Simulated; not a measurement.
# Cl4Co2, LDA: a self-consistent calculation at fixed positions

Program: an electronic-structure code (development build), plane waves with its own PAW datasets. The cell is a crystal's, with a point defect. It was generated, and needn't be a real material.

## Input

Lengths are in Å, energies in eV and positions fractional. Keys for the starting density, mixing and convergence are left out.

```yaml
crystal:
  lattice:
    - [1.997679, -5.065613, -3.217958]
    - [0.097724, 1.837703, -3.053781]
    - [5.205074, 3.575659, -0.0412]
  atoms:
    - { symbol: Cl, position: [0.012812, 0.029067, 0.019348] }
    - { symbol: Co, position: [0.508042, 0.440997, 0.007992] }
    - { symbol: Cl, position: [0.12194, 0.621697, 0.720631] }
    - { symbol: Cl, position: [0.639832, 0.059556, 0.754108] }
    - { symbol: Co, position: [0.367931, 0.890238, 0.252296] }
    - { symbol: Cl, position: [0.862804, 0.419644, 0.239766] }
kpoints:
  mp_grid: { grid: [3, 5, 3], shift: [0.0, 0.5, 0.0] }
magnetization:
  spin_polarized: false
scf:
  occupations: { method: methfessel_paxton, width: 0.0383 }
  lower_state_search: "off"
hamiltonian:
  pseudopotentials: { kind: paw }
  xc: lda
basis:
  ecutwfc: 420
```

## Result

- Free energy: -14296.6896 eV per cell, -2382.7816 eV per atom (its zero depends on the PAW datasets)
- Energy extrapolated to zero smearing: -14296.6898 eV per cell
- Valence electrons: 62
- k-points at the start of the run: 23
- Spin: not polarised

Electrons near each atom are the smooth valence density's integral over a sphere (radii in Å: Cl 1.28, Co 1.39). The spheres may overlap, only waves up to 11 Å⁻¹ are summed, and the values aren't ionic charges.

| Atom | Electrons |
|---|---|
| Cl 1 | 6.07 |
| Co 2 | 16.13 |
| Cl 3 | 6.00 |
| Cl 4 | 6.08 |
| Co 5 | 16.00 |
| Cl 6 | 6.07 |

Long-wave Fourier components of the smooth valence density, as its integral over the cell times exp(-iG·r), in electrons:

| h k l | d, Å | Re | Im |
|---|---|---|---|
| 1 0 0 | 6.179 | -15.9 | -6.25 |
| 0 0 1 | 5.848 | 20.4 | -11.1 |
| 1 0 -1 | 4.781 | -2.75 | -5.62 |
| 1 0 1 | 3.860 | -17.1 | 8.19 |
| 0 1 1 | 3.451 | -3.31 | -11.9 |
| 0 1 0 | 3.361 | -0.82 | 2.20 |
| 2 0 0 | 3.090 | 13.8 | 7.22 |
| 1 1 0 | 3.084 | 12.7 | -6.08 |
| 1 -1 -1 | 3.043 | 20.3 | -13.0 |
| 2 0 -1 | 3.007 | -6.84 | -1.28 |
| 1 1 1 | 2.985 | -7.31 | 1.51 |
| 0 0 2 | 2.924 | -6.65 | -3.46 |
| 1 0 -2 | 2.889 | -2.40 | 7.40 |
| 1 -1 0 | 2.837 | -6.72 | -6.11 |

This state isn't known to be the ground state.
